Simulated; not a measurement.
# Au6Ni2, PBE with spin-orbit coupling: a self-consistent calculation at fixed positions

Program: an electronic-structure code (development build), plane waves with its own PAW datasets. The cell is a known structure type with other elements put in, at an estimated volume. It was generated, and needn't be a real material.

## Input

Lengths are in Å, energies in eV and positions fractional. Keys for the starting density, mixing and convergence are left out.

```yaml
crystal:
  lattice:
    - [4.671266, 0.0, 0.0]
    - [-2.335633, 4.045436, 0.0]
    - [0.0, 0.0, 8.450175]
  atoms:
    - { symbol: Au, position: [0.3333, 0.6667, 0.583] }
    - { symbol: Au, position: [0.6666, 0.3333, 0.083] }
    - { symbol: Au, position: [0.3333, 0.6667, 0.917] }
    - { symbol: Au, position: [0.6667, 0.3334, 0.417] }
    - { symbol: Au, position: [0.0, 0.0, 0.25] }
    - { symbol: Au, position: [0.0, 0.0, 0.75] }
    - { symbol: Ni, position: [0.3333, 0.6667, 0.25] }
    - { symbol: Ni, position: [0.6666, 0.3333, 0.75] }
kpoints:
  mp_grid: { grid: [5, 5, 2], shift: [0.0, 0.0, 0.5] }
magnetization:
  noncollinear: true
  spin_orbit: true
scf:
  occupations: { method: fermi_dirac }
hamiltonian:
  pseudopotentials: { kind: paw_fr }
  xc: pbe
basis:
  ecutwfc: 420
```

## Result

- Free energy: -90798.6976 eV per cell, -11349.8372 eV per atom (its zero depends on the PAW datasets)
- Energy extrapolated to zero smearing: -90798.5653 eV per cell
- Valence electrons: 150
- k-points at the start of the run: 25
- Spin: spinor wavefunctions, with every site's spin moment under 0.01 μB

Electrons near each atom are the smooth valence density's integral over a sphere (radii in Å: Au 1.40, Ni 1.38). The spheres may overlap, only waves up to 11 Å⁻¹ are summed, and the values aren't ionic charges.

| Atom | Electrons |
|---|---|
| Au 1 | 17.65 |
| Au 2 | 17.65 |
| Au 3 | 17.65 |
| Au 4 | 17.65 |
| Au 5 | 17.70 |
| Au 6 | 17.70 |
| Ni 7 | 17.23 |
| Ni 8 | 17.23 |

Long-wave Fourier components of the smooth valence density, as its integral over the cell times exp(-iG·r), in electrons:

| h k l | d, Å | Re | Im |
|---|---|---|---|
| 0 0 2 | 4.225 | -30.5 | 0.00 |
| 0 1 0 | 4.045 | -15.1 | 0.00 |
| 1 0 0 | 4.045 | -15.2 | -0.01 |
| 1 -1 0 | 4.045 | -15.2 | -0.01 |
| 0 1 1 | 3.649 | 2.15 | 0.00 |
| 0 1 -1 | 3.649 | -2.13 | -0.01 |
| 1 0 1 | 3.649 | -2.14 | -0.01 |
| 1 0 -1 | 3.649 | 2.13 | 0.00 |
| 1 -1 1 | 3.649 | 2.14 | 0.00 |
| 1 -1 -1 | 3.649 | -2.14 | 0.00 |
| 0 1 2 | 2.922 | -20.8 | 0.00 |
| 0 1 -2 | 2.922 | -20.8 | 0.01 |
| 1 0 2 | 2.922 | -20.8 | 0.01 |
| 1 0 -2 | 2.922 | -20.8 | 0.00 |

A later search on this cell and these settings reached a state 2.3 meV per atom lower, so the state above isn't the ground state.
